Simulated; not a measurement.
# Co2Sb4, a composed functional: a self-consistent calculation at fixed positions

Program: an electronic-structure code (development build), plane waves with its own PAW datasets. The cell is a known structure type with other elements put in, at an estimated volume. It was generated, and needn't be a real material.

## Input

Lengths are in Å, energies in eV and positions fractional. Keys for the starting density, mixing and convergence are left out.

```yaml
crystal:
  lattice:
    - [5.866711, 0.0, 0.0]
    - [0.0, 6.579324, 0.0]
    - [0.0, 0.0, 3.133763]
  atoms:
    - { symbol: Co, position: [0.0, 0.0, 0.0] }
    - { symbol: Co, position: [0.5, 0.5, 0.5] }
    - { symbol: Sb, position: [0.1812, 0.359, 0.0] }
    - { symbol: Sb, position: [0.8188, 0.641, 0.0] }
    - { symbol: Sb, position: [0.6812, 0.141, 0.5] }
    - { symbol: Sb, position: [0.3188, 0.859, 0.5] }
kpoints:
  mp_grid: { grid: [2, 2, 4], shift: [0, 0, 0] }
magnetization:
  spin_polarized: false
scf:
  occupations: { method: fermi_dirac }
hamiltonian:
  pseudopotentials: { kind: paw }
  xc:
    exchange: pbe
    correlation: pbe
    exx: [{ coeff: 0.246, omega: 0.416 }, { coeff: 0.061 }]
basis:
  ecutwfc: 420
```

## Result

The hybrid ran on the mesh above. Its free energy and density were then corrected to a 3×3×6 mesh, by adding the change that a PBE run showed between the two meshes.

- Free energy: -36202.1527 eV per cell, -6033.6921 eV per atom (its zero depends on the PAW datasets)
- Valence electrons: 94
- k-points at the start of the run: 12
- Spin: not polarised

Electrons near each atom are the smooth valence density's integral over a sphere (radii in Å: Co 1.39, Sb 1.40). The spheres may overlap, only waves up to 11 Å⁻¹ are summed, and the values aren't ionic charges.

| Atom | Electrons |
|---|---|
| Co 1 | 16.85 |
| Co 2 | 16.85 |
| Sb 3 | 13.17 |
| Sb 4 | 13.17 |
| Sb 5 | 13.17 |
| Sb 6 | 13.17 |

Long-wave Fourier components of the smooth valence density, as its integral over the cell times exp(-iG·r), in electrons:

| h k l | d, Å | Re | Im |
|---|---|---|---|
| 1 1 0 | 4.379 | 17.4 | 0.00 |
| 1 -1 0 | 4.379 | 17.4 | 0.00 |
| 0 2 0 | 3.290 | 18.9 | 0.00 |
| 2 0 0 | 2.933 | 2.51 | 0.00 |
| 1 2 0 | 2.869 | 30.3 | 0.00 |
| 1 -2 0 | 2.869 | -30.3 | 0.00 |
| 0 1 1 | 2.829 | 3.17 | 0.00 |
| 0 1 -1 | 2.829 | 3.17 | 0.00 |
| 1 0 1 | 2.764 | 38.1 | 0.00 |
| 1 0 -1 | 2.764 | 38.1 | 0.00 |
| 2 1 0 | 2.679 | -18.9 | 0.00 |
| 2 -1 0 | 2.679 | 18.9 | 0.00 |
| 1 1 1 | 2.548 | -21.5 | 0.00 |
| 1 1 -1 | 2.548 | -21.5 | 0.00 |

This state isn't known to be the ground state.
